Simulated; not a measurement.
# Sr2Y2Br2, PBE: a self-consistent calculation at fixed positions

Program: an electronic-structure code (development build), plane waves with its own PAW datasets. The cell is a known structure type with other elements put in, then strained and with its atoms displaced. It was generated, and needn't be a real material.

## Input

Lengths are in Å, energies in eV and positions fractional. Keys for the starting density, mixing and convergence are left out.

```yaml
crystal:
  lattice:
    - [2.572737, 4.444482, 0.029783]
    - [-2.545751, 4.428901, -0.009376]
    - [0.062282, 0.018739, 8.142059]
  atoms:
    - { symbol: Sr, position: [0.675074, 0.629433, 0.470444] }
    - { symbol: Sr, position: [0.385866, 0.269004, 0.975338] }
    - { symbol: "Y", position: [0.917266, 0.07759, 0.231825] }
    - { symbol: "Y", position: [0.997369, 0.063649, 0.731657] }
    - { symbol: Br, position: [0.692732, 0.696417, 0.067541] }
    - { symbol: Br, position: [0.366748, 0.350112, 0.555763] }
kpoints:
  mp_grid: { grid: [4, 4, 3], shift: [0.5, 0.0, 0.5] }
magnetization:
  spin_polarized: false
scf:
  occupations: { method: fermi_dirac, width: 0.0159 }
  lower_state_search: "off"
hamiltonian:
  pseudopotentials: { kind: paw }
  xc: pbe
basis:
  ecutwfc: 420
```

## Result

- Free energy: -20351.8717 eV per cell, -3391.9786 eV per atom (its zero depends on the PAW datasets)
- Energy extrapolated to zero smearing: -20351.8688 eV per cell
- Valence electrons: 56
- k-points at the start of the run: 24
- Spin: not polarised

Electrons near each atom are the smooth valence density's integral over a sphere (radii in Å: Sr 1.40, Y 1.40, Br 1.40). The spheres may overlap, only waves up to 11 Å⁻¹ are summed, and the values aren't ionic charges.

| Atom | Electrons |
|---|---|
| Sr 1 | 8.20 |
| Sr 2 | 8.21 |
| Y 3 | 8.88 |
| Y 4 | 8.84 |
| Br 5 | 6.16 |
| Br 6 | 6.13 |

Long-wave Fourier components of the smooth valence density, as its integral over the cell times exp(-iG·r), in electrons:

| h k l | d, Å | Re | Im |
|---|---|---|---|
| 0 0 1 | 8.141 | -0.13 | -0.69 |
| 1 0 0 | 4.445 | 1.10 | 6.24 |
| 1 1 0 | 4.437 | 3.87 | -1.80 |
| 0 1 0 | 4.422 | 3.83 | -7.54 |
| 0 0 2 | 4.071 | 4.36 | -4.91 |
| 1 0 1 | 3.927 | 6.69 | -2.01 |
| 0 1 -1 | 3.904 | 0.58 | -4.20 |
| 1 1 1 | 3.903 | -4.91 | 4.95 |
| 1 1 -1 | 3.888 | -1.96 | 4.30 |
| 1 0 -1 | 3.876 | -7.88 | -2.71 |
| 0 1 1 | 3.868 | 8.13 | -2.97 |
| 1 0 2 | 3.026 | -16.0 | -3.51 |
| 0 1 -2 | 3.011 | -14.1 | 4.73 |
| 1 1 2 | 3.006 | -14.9 | 0.63 |

This state isn't known to be the ground state.
